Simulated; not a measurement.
# OSeC2H4, r2SCAN: a self-consistent calculation at fixed positions

Program: an electronic-structure code (development build), plane waves with its own PAW datasets. The system is an isolated atom, molecule or cluster in a periodic box.

## Input

Lengths are in Å, energies in eV and positions fractional. Keys for the starting density, mixing and convergence are left out.

```yaml
crystal:
  lattice:
    - [13.018059, 0.0, 0.0]
    - [0.0, 14.650037, 0.0]
    - [0.0, 0.0, 14.669702]
  atoms:
    - { symbol: O, position: [0.471124816, 0.415578065, 0.404360075] }
    - { symbol: Se, position: [0.552968582, 0.516775257, 0.406164874] }
    - { symbol: C, position: [0.537431744, 0.545403358, 0.531148335] }
    - { symbol: C, position: [0.464808625, 0.601401861, 0.562202467] }
    - { symbol: H, position: [0.50562001, 0.367810105, 0.367317047] }
    - { symbol: H, position: [0.58608025, 0.518431765, 0.581597809] }
    - { symbol: H, position: [0.456048668, 0.618630708, 0.632682953] }
    - { symbol: H, position: [0.41391975, 0.632189895, 0.51274241] }
kpoints:
  mp_grid: { grid: [1, 1, 1], shift: [0.0, 0.0, 0.0] }
magnetization:
  spin_polarized: false
scf:
  occupations: { method: gaussian, width: 0.0563 }
  lower_state_search: "off"
hamiltonian:
  pseudopotentials: { kind: paw }
  xc: r2scan
basis:
  ecutwfc: 500
```

## Result

- Free energy: -6611.3619 eV per cell, -826.4202 eV per atom (its zero depends on the PAW datasets)
- Energy extrapolated to zero smearing: -6611.3619 eV per cell
- Valence electrons: 34
- k-points at the start of the run: 1
- Spin: not polarised

Electrons near each atom are the smooth valence density's integral over a sphere (radii in Å: O 0.95, Se 1.40, C 1.06, H 0.66). The spheres may overlap, only waves up to 11 Å⁻¹ are summed, and the values aren't ionic charges.

| Atom | Electrons |
|---|---|
| O 1 | 5.81 |
| Se 2 | 15.44 |
| C 3 | 4.52 |
| C 4 | 4.59 |
| H 5 | 0.99 |
| H 6 | 0.92 |
| H 7 | 0.89 |
| H 8 | 0.88 |

Long-wave Fourier components of the smooth valence density, as its integral over the cell times exp(-iG·r), in electrons:

| h k l | d, Å | Re | Im |
|---|---|---|---|
| 0 0 1 | 14.670 | -28.6 | -9.32 |
| 0 1 0 | 14.650 | -30.7 | 2.83 |
| 1 0 0 | 13.018 | -31.7 | 3.79 |
| 0 1 1 | 10.366 | 22.9 | 6.22 |
| 0 1 -1 | 10.366 | 28.6 | -11.8 |
| 1 0 1 | 9.737 | 28.9 | 5.59 |
| 1 0 -1 | 9.737 | 24.3 | -11.9 |
| 1 1 0 | 9.731 | 28.1 | -6.67 |
| 1 -1 0 | 9.731 | 28.9 | -1.67 |
| 1 1 1 | 8.109 | -23.2 | -1.63 |
| 1 1 -1 | 8.109 | -24.2 | 13.5 |
| 1 -1 1 | 8.109 | -29.2 | -8.23 |
| 1 -1 -1 | 8.109 | -19.3 | 10.2 |
| 0 0 2 | 7.335 | 15.0 | 14.2 |

This state isn't known to be the ground state.
